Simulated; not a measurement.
# F6Cs2LiDy, PBE +U: a self-consistent calculation at fixed positions

Program: an electronic-structure code (development build), plane waves with its own PAW datasets. The cell is a known structure type with other elements put in, at an estimated volume. It was generated, and needn't be a real material.

## Input

Lengths are in Å, energies in eV and positions fractional. Keys for the starting density, mixing and convergence are left out.

```yaml
crystal:
  lattice:
    - [0.0, 4.65584085, 4.65584085]
    - [4.65584085, 0.0, 4.65584085]
    - [4.65584085, 4.65584085, 0.0]
  atoms:
    - { symbol: F, position: [0.75, 0.25, 0.25] }
    - { symbol: F, position: [0.25, 0.75, 0.25] }
    - { symbol: F, position: [0.25, 0.75, 0.75] }
    - { symbol: F, position: [0.75, 0.25, 0.75] }
    - { symbol: F, position: [0.25, 0.25, 0.75] }
    - { symbol: F, position: [0.75, 0.75, 0.25] }
    - { symbol: Cs, position: [0.25, 0.25, 0.25] }
    - { symbol: Cs, position: [0.75, 0.75, 0.75] }
    - { symbol: Li, position: [0.5, 0.5, 0.5] }
    - { symbol: Dy, position: [0.0, 0.0, 0.0] }
kpoints:
  mp_grid: { grid: [4, 4, 4], shift: [0.0, 0.0, 0.0] }
magnetization:
  spin_polarized: true
scf:
  occupations: { method: fermi_dirac }
hamiltonian:
  pseudopotentials: { kind: paw }
  xc: pbe
  hubbard:
    projectors: all-electron-ortho-atomic
    sites: [{ species: Dy, l: f, u_eff: 6.56 }]
basis:
  ecutwfc: 420
```

## Result

- Free energy: -27016.8991 eV per cell, -2701.6899 eV per atom (its zero depends on the PAW datasets)
- Energy extrapolated to zero smearing: -27016.8991 eV per cell
- Valence electrons: 83
- k-points at the start of the run: 36 (the crystal's symmetry wasn't imposed)
- Spin: collinear
- Total spin moment of the cell: about 5.0 μB

Electrons near each atom are the smooth valence density's integral over a sphere (radii in Å: F 0.96, Cs 1.40, Li 1.40, Dy 1.40). The spheres may overlap, only waves up to 11 Å⁻¹ are summed, and the values aren't ionic charges. The spin moments are the program's own, from other spheres that don't overlap.

| Atom | Electrons | Spin moment, μB |
|---|---|---|
| F 1 | 6.67 | 0.00 |
| F 2 | 6.67 | 0.00 |
| F 3 | 6.67 | 0.00 |
| F 4 | 6.67 | 0.00 |
| F 5 | 6.67 | 0.00 |
| F 6 | 6.67 | 0.00 |
| Cs 7 | 6.69 | 0.00 |
| Cs 8 | 6.69 | 0.00 |
| Li 9 | 2.42 | 0.00 |
| Dy 10 | 17.58 | 4.93 |

Eigenvalues of the Hubbard occupation matrices (spin up; spin down):

- Dy 10 4f: 1.00 1.00 1.00 1.00 1.00 1.00 1.00; 0.00 0.00 0.01 0.01 0.01 1.00 1.00

Long-wave Fourier components of the smooth valence density, as its integral over the cell times exp(-iG·r), in electrons:

| h k l | d, Å | Re | Im |
|---|---|---|---|
| 0 0 1 | 5.376 | 14.1 | 0.00 |
| 0 1 0 | 5.376 | 14.1 | 0.00 |
| 1 0 0 | 5.376 | 14.1 | 0.00 |
| 1 1 1 | 5.376 | 14.1 | 0.00 |
| 0 1 1 | 4.656 | 19.9 | 0.00 |
| 1 0 1 | 4.656 | 19.9 | 0.00 |
| 1 1 0 | 4.656 | 19.9 | 0.00 |
| 1 2 1 | 3.292 | 10.6 | 0.00 |
| 2 1 1 | 3.292 | 10.6 | 0.00 |
| 0 1 -1 | 3.292 | 10.6 | 0.00 |
| 1 0 -1 | 3.292 | 10.6 | 0.00 |
| 1 1 2 | 3.292 | 10.6 | 0.00 |
| 1 -1 0 | 3.292 | 10.6 | 0.00 |
| 0 1 2 | 2.808 | 10.2 | 0.00 |

This state isn't known to be the ground state. An open f shell has many self-consistent states, and a run often ends in a higher one.
